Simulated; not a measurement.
# Mo6S8Sn, r2SCAN: a self-consistent calculation at fixed positions

Program: an electronic-structure code (development build), plane waves with its own PAW datasets. The cell is strained, with displaced atoms. It was generated, and needn't be a real material.

## Input

Lengths are in Å, energies in eV and positions fractional. Keys for the starting density, mixing and convergence are left out.

```yaml
crystal:
  lattice:
    - [6.40572, 0.011342, -0.082482]
    - [0.056059, 6.427266, 0.010925]
    - [-0.037682, 0.056142, 6.332974]
  atoms:
    - { symbol: Mo, position: [0.21512, 0.554431, 0.401652] }
    - { symbol: Mo, position: [0.411156, 0.248719, 0.576386] }
    - { symbol: Mo, position: [0.553083, 0.408782, 0.253854] }
    - { symbol: Mo, position: [0.73987, 0.457778, 0.5746] }
    - { symbol: Mo, position: [0.555932, 0.797044, 0.459271] }
    - { symbol: Mo, position: [0.427168, 0.604132, 0.791338] }
    - { symbol: S, position: [0.720951, 0.125603, 0.376309] }
    - { symbol: S, position: [0.367437, 0.748714, 0.116278] }
    - { symbol: S, position: [0.12175, 0.36558, 0.749702] }
    - { symbol: S, position: [0.251066, 0.887649, 0.63137] }
    - { symbol: S, position: [0.615394, 0.217295, 0.871974] }
    - { symbol: S, position: [0.874163, 0.627891, 0.259008] }
    - { symbol: Sn, position: [0.98, 0.995868, 0.983858] }
    - { symbol: S, position: [0.273558, 0.266103, 0.255078] }
    - { symbol: S, position: [0.737172, 0.759198, 0.782274] }
kpoints:
  mp_grid: { grid: [3, 3, 3], shift: [0.0, 0.5, 0.5] }
magnetization:
  spin_polarized: false
scf:
  occupations: { method: fermi_dirac }
  lower_state_search: "off"
hamiltonian:
  pseudopotentials: { kind: paw }
  xc: r2scan
basis:
  ecutwfc: 500
```

## Result

- Free energy: -43097.0016 eV per cell, -2873.1334 eV per atom (its zero depends on the PAW datasets)
- Energy extrapolated to zero smearing: -43096.8840 eV per cell
- Valence electrons: 146
- k-points at the start of the run: 14
- Spin: not polarised

Electrons near each atom are the smooth valence density's integral over a sphere (radii in Å: Mo 1.40, S 1.32, Sn 1.40). The spheres may overlap, only waves up to 11 Å⁻¹ are summed, and the values aren't ionic charges.

| Atom | Electrons |
|---|---|
| Mo 1 | 13.33 |
| Mo 2 | 13.62 |
| Mo 3 | 13.78 |
| Mo 4 | 13.29 |
| Mo 5 | 13.14 |
| Mo 6 | 13.25 |
| S 7 | 5.73 |
| S 8 | 5.64 |
| S 9 | 5.56 |
| S 10 | 5.65 |
| S 11 | 5.54 |
| S 12 | 5.58 |
| Sn 13 | 12.03 |
| S 14 | 6.38 |
| S 15 | 5.83 |

Long-wave Fourier components of the smooth valence density, as the integral over the cell of the density times exp(-iG·r), in electrons:

| h k l | d, Å | Re | Im |
|---|---|---|---|
| 0 1 0 | 6.427 | -26.0 | 1.08 |
| 1 0 0 | 6.405 | -32.2 | -2.23 |
| 0 0 1 | 6.332 | -27.5 | 2.11 |
| 1 1 0 | 4.561 | 17.5 | 4.78 |
| 1 0 -1 | 4.546 | 20.7 | 1.74 |
| 0 1 1 | 4.535 | 17.7 | 6.56 |
| 1 -1 0 | 4.513 | 16.3 | 2.20 |
| 0 1 -1 | 4.487 | 21.1 | -1.34 |
| 1 0 1 | 4.461 | 20.7 | -0.10 |
| 1 -1 -1 | 3.712 | 13.1 | 0.76 |
| 1 1 -1 | 3.711 | 7.89 | 1.19 |
| 1 1 1 | 3.691 | 26.2 | 1.69 |
| 1 -1 1 | 3.639 | 8.90 | 7.18 |
| 0 2 0 | 3.213 | 1.08 | 3.09 |

This state isn't known to be the ground state.
